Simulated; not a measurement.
# Bi3Se4, r2SCAN: a self-consistent calculation at fixed positions

Program: an electronic-structure code (development build), plane waves with its own PAW datasets. The cell is strained, with displaced atoms. It was generated, and needn't be a real material.

## Input

Lengths are in Å, energies in eV and positions fractional. Keys for the starting density, mixing and convergence are left out.

```yaml
crystal:
  lattice:
    - [4.266663, -0.00325, 0.007435]
    - [-2.136145, 3.712357, -0.002413]
    - [-2.110544, 1.243343, 13.706231]
  atoms:
    - { symbol: Bi, position: [0.979957, 0.988736, 0.00432] }
    - { symbol: Bi, position: [0.407798, 0.539504, 0.29328] }
    - { symbol: Bi, position: [0.542167, 0.465917, 0.714993] }
    - { symbol: Se, position: [0.157747, 0.920544, 0.432926] }
    - { symbol: Se, position: [0.884535, 0.123005, 0.581713] }
    - { symbol: Se, position: [0.276612, 0.703557, 0.860422] }
    - { symbol: Se, position: [0.702265, 0.323445, 0.131611] }
kpoints:
  mp_grid: { grid: [5, 5, 2], shift: [0.0, 0.0, 0.0] }
magnetization:
  spin_polarized: false
scf:
  occupations: { method: cold, width: 0.0294 }
  lower_state_search: "off"
hamiltonian:
  pseudopotentials: { kind: paw }
  xc: r2scan
basis:
  ecutwfc: 500
```

## Result

- Free energy: -59146.8614 eV per cell, -8449.5516 eV per atom (its zero depends on the PAW datasets)
- Energy extrapolated to zero smearing: -59146.8612 eV per cell
- Valence electrons: 109
- k-points at the start of the run: 26
- Spin: not polarised

Electrons near each atom are the smooth valence density's integral over a sphere (radii in Å: Bi 1.40, Se 1.40). The spheres may overlap, only waves up to 11 Å⁻¹ are summed, and the values aren't ionic charges.

| Atom | Electrons |
|---|---|
| Bi 1 | 12.60 |
| Bi 2 | 12.57 |
| Bi 3 | 12.57 |
| Se 4 | 14.77 |
| Se 5 | 14.80 |
| Se 6 | 14.90 |
| Se 7 | 14.91 |

Long-wave Fourier components of the smooth valence density, as the integral over the cell of the density times exp(-iG·r), in electrons:

| h k l | d, Å | Re | Im |
|---|---|---|---|
| 0 0 1 | 13.709 | 0.05 | 1.60 |
| 0 0 2 | 6.855 | 3.70 | -1.29 |
| 0 0 3 | 4.570 | -1.09 | -3.07 |
| 0 1 0 | 3.696 | 1.51 | -0.95 |
| 1 -1 -1 | 3.686 | 1.58 | -2.00 |
| 1 0 0 | 3.683 | 2.50 | -3.96 |
| 0 1 1 | 3.652 | -15.6 | 3.40 |
| 1 -1 0 | 3.644 | 6.07 | 0.09 |
| 1 0 -1 | 3.636 | -6.67 | 3.11 |
| 0 1 -1 | 3.490 | -3.29 | 1.80 |
| 1 0 1 | 3.482 | -2.04 | 5.61 |
| 1 -1 -2 | 3.480 | -0.13 | -0.74 |
| 0 0 4 | 3.427 | -11.0 | -2.99 |
| 0 1 2 | 3.383 | 1.47 | -0.06 |

This state isn't known to be the ground state.
